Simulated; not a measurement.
# HSiCaGa, r2SCAN: a self-consistent calculation at fixed positions

Program: an electronic-structure code (development build), plane waves with its own PAW datasets. The cell is a crystal's, with a point defect. It was generated, and needn't be a real material.

## Input

Lengths are in Å, energies in eV and positions fractional. Keys for the starting density, mixing and convergence are left out.

```yaml
crystal:
  lattice:
    - [4.030566, -0.006664, -0.034387]
    - [-2.021054, 3.639728, 0.120086]
    - [-0.040033, 0.138317, 4.756979]
  atoms:
    - { symbol: H, position: [0.663132, 0.31775, 0.933702] }
    - { symbol: Si, position: [0.331611, 0.667836, 0.414413] }
    - { symbol: Ca, position: [0.681025, 0.345985, 0.558254] }
    - { symbol: Ga, position: [0.007455, 0.007928, 0.967597] }
kpoints:
  mp_grid: { grid: [5, 5, 4], shift: [0.0, 0.0, 0.0] }
magnetization:
  spin_polarized: false
scf:
  occupations: { method: fermi_dirac, width: 0.0268 }
  lower_state_search: "off"
hamiltonian:
  pseudopotentials: { kind: paw }
  xc: r2scan
basis:
  ecutwfc: 500
```

## Result

- Free energy: -6263.1837 eV per cell, -1565.7959 eV per atom (its zero depends on the PAW datasets)
- Energy extrapolated to zero smearing: -6263.1807 eV per cell
- Valence electrons: 28
- k-points at the start of the run: 51
- Spin: not polarised

Electrons near each atom are the smooth valence density's integral over a sphere (radii in Å: H 0.66, Si 1.40, Ca 1.40, Ga 1.40). The spheres may overlap, only waves up to 11 Å⁻¹ are summed, and the values aren't ionic charges.

| Atom | Electrons |
|---|---|
| H 1 | 0.64 |
| Si 2 | 3.24 |
| Ca 3 | 9.03 |
| Ga 4 | 11.65 |

Long-wave Fourier components of the smooth valence density, as its integral over the cell times exp(-iG·r), in electrons:

| h k l | d, Å | Re | Im |
|---|---|---|---|
| 0 0 1 | 4.751 | 2.27 | 4.10 |
| 0 1 0 | 3.632 | 5.05 | -5.18 |
| 1 -1 0 | 3.528 | 5.31 | -4.76 |
| 1 0 0 | 3.520 | 5.95 | 4.63 |
| 0 1 1 | 2.969 | 14.3 | 3.37 |
| 1 -1 -1 | 2.892 | 8.99 | 2.31 |
| 1 0 1 | 2.846 | 8.42 | -2.73 |
| 1 0 -1 | 2.811 | 12.9 | -4.67 |
| 0 1 -1 | 2.809 | 9.11 | 1.65 |
| 1 -1 1 | 2.776 | 13.1 | 3.92 |
| 0 0 2 | 2.375 | 11.2 | 0.94 |
| 1 -2 0 | 2.078 | 11.5 | 0.51 |
| 1 1 0 | 2.073 | 11.4 | -1.22 |
| 0 1 2 | 2.042 | 3.11 | 1.19 |

This state isn't known to be the ground state.
